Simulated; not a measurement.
# CSSeH4, PBE: a self-consistent calculation at fixed positions

Program: an electronic-structure code (development build), plane waves with its own PAW datasets. The system is an isolated atom, molecule or cluster in a periodic box.

## Input

Lengths are in Å, energies in eV and positions fractional. Keys for the starting density, mixing and convergence are left out.

```yaml
crystal:
  lattice:
    - [13.811512, 0.0, 0.0]
    - [0.0, 13.185724, 0.0]
    - [0.0, 0.0, 12.497756]
  atoms:
    - { symbol: C, position: [0.568120565, 0.455418874, 0.532980253] }
    - { symbol: S, position: [0.446726199, 0.483189671, 0.582673286] }
    - { symbol: Se, position: [0.374205536, 0.510659867, 0.437762684] }
    - { symbol: H, position: [0.569541553, 0.391965124, 0.473396833] }
    - { symbol: H, position: [0.583227738, 0.524118577, 0.480500003] }
    - { symbol: H, position: [0.625794464, 0.440416884, 0.586458249] }
    - { symbol: H, position: [0.40034725, 0.608034876, 0.413541751] }
kpoints:
  mp_grid: { grid: [1, 1, 1], shift: [0.0, 0.0, 0.0] }
magnetization:
  spin_polarized: false
scf:
  occupations: { method: cold, width: 0.1239 }
  lower_state_search: "off"
hamiltonian:
  pseudopotentials: { kind: paw }
  xc: pbe
basis:
  ecutwfc: 420
```

## Result

- Free energy: -6685.3957 eV per cell, -955.0565 eV per atom (its zero depends on the PAW datasets)
- Energy extrapolated to zero smearing: -6685.3957 eV per cell
- Valence electrons: 30
- k-points at the start of the run: 1
- Spin: not polarised

Electrons near each atom are the smooth valence density's integral over a sphere (radii in Å: C 1.06, S 1.32, Se 1.40, H 0.66). The spheres may overlap, only waves up to 11 Å⁻¹ are summed, and the values aren't ionic charges.

| Atom | Electrons |
|---|---|
| C 1 | 4.45 |
| S 2 | 5.60 |
| Se 3 | 15.42 |
| H 4 | 0.84 |
| H 5 | 0.82 |
| H 6 | 0.90 |
| H 7 | 0.80 |

Long-wave Fourier components of the smooth valence density, as its integral over the cell times exp(-iG·r), in electrons:

| h k l | d, Å | Re | Im |
|---|---|---|---|
| 1 0 0 | 13.812 | -23.2 | -10.5 |
| 0 1 0 | 13.186 | -28.4 | -0.86 |
| 0 0 1 | 12.498 | -26.7 | -2.52 |
| 1 1 0 | 9.537 | 23.6 | 11.2 |
| 1 -1 0 | 9.537 | 20.2 | 9.24 |
| 1 0 1 | 9.267 | 16.6 | 10.2 |
| 1 0 -1 | 9.267 | 24.6 | 8.10 |
| 0 1 1 | 9.071 | 26.6 | 3.29 |
| 0 1 -1 | 9.071 | 24.1 | -1.66 |
| 1 1 1 | 7.582 | -18.2 | -11.3 |
| 1 1 -1 | 7.582 | -24.0 | -8.49 |
| 1 -1 1 | 7.582 | -13.2 | -8.73 |
| 1 -1 -1 | 7.582 | -22.8 | -7.33 |
| 2 0 0 | 6.906 | 7.57 | 13.7 |

This state isn't known to be the ground state.
